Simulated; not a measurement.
# Ba2Sb4, r2SCAN: a self-consistent calculation at fixed positions

Program: an electronic-structure code (development build), plane waves with its own PAW datasets. The cell is a known structure type with other elements put in, at an estimated volume, with no exact symmetry. It was generated, and needn't be a real material.

## Input

Lengths are in Å, energies in eV and positions fractional. Keys for the starting density, mixing and convergence are left out.

```yaml
crystal:
  lattice:
    - [5.21490465, -0.15543876, 0.00994181]
    - [-0.13081617, 4.45272111, 0.07367069]
    - [-1.88531953, 0.21296929, 9.55494883]
  atoms:
    - { symbol: Ba, position: [0.455751, 0.210931, 0.291193] }
    - { symbol: Ba, position: [0.551579, 0.789792, 0.714499] }
    - { symbol: Sb, position: [0.858021, 0.260625, 0.048646] }
    - { symbol: Sb, position: [0.156666, 0.757256, 0.9864] }
    - { symbol: Sb, position: [0.024894, 0.255427, 0.582997] }
    - { symbol: Sb, position: [0.94518, 0.763121, 0.405088] }
kpoints:
  mp_grid: { grid: [4, 4, 2], shift: [0.5, 0.5, 0.5] }
magnetization:
  spin_polarized: false
scf:
  occupations: { method: fermi_dirac }
  lower_state_search: "off"
hamiltonian:
  pseudopotentials: { kind: paw }
  xc: r2scan
basis:
  ecutwfc: 500
```

## Result

- Free energy: -37930.1609 eV per cell, -6321.6935 eV per atom (its zero depends on the PAW datasets)
- Energy extrapolated to zero smearing: -37930.1381 eV per cell
- Valence electrons: 80
- k-points at the start of the run: 16
- Spin: not polarised

Electrons near each atom are the smooth valence density's integral over a sphere (radii in Å: Ba 1.40, Sb 1.40). The spheres may overlap, only waves up to 11 Å⁻¹ are summed, and the values aren't ionic charges.

| Atom | Electrons |
|---|---|
| Ba 1 | 7.38 |
| Ba 2 | 7.33 |
| Sb 3 | 13.11 |
| Sb 4 | 13.10 |
| Sb 5 | 13.19 |
| Sb 6 | 13.18 |

Long-wave Fourier components of the smooth valence density, as the integral over the cell of the density times exp(-iG·r), in electrons:

| h k l | d, Å | Re | Im |
|---|---|---|---|
| 0 0 1 | 9.555 | -0.53 | -3.89 |
| 1 0 0 | 5.113 | 25.5 | 1.82 |
| 1 0 -1 | 4.914 | -6.21 | -0.74 |
| 0 0 2 | 4.777 | 20.8 | -3.60 |
| 0 1 0 | 4.445 | 3.20 | -0.07 |
| 1 0 1 | 4.189 | 0.30 | -4.48 |
| 0 1 1 | 4.082 | -3.64 | 0.73 |
| 0 1 -1 | 3.980 | 1.02 | 1.54 |
| 1 0 -2 | 3.878 | 25.7 | 1.25 |
| 1 -1 0 | 3.444 | -10.4 | 0.65 |
| 1 -1 -1 | 3.412 | -4.40 | -1.56 |
| 0 1 2 | 3.309 | -22.7 | 1.71 |
| 1 1 0 | 3.272 | 6.94 | -1.63 |
| 0 1 -2 | 3.202 | 18.9 | -1.30 |

This state isn't known to be the ground state.
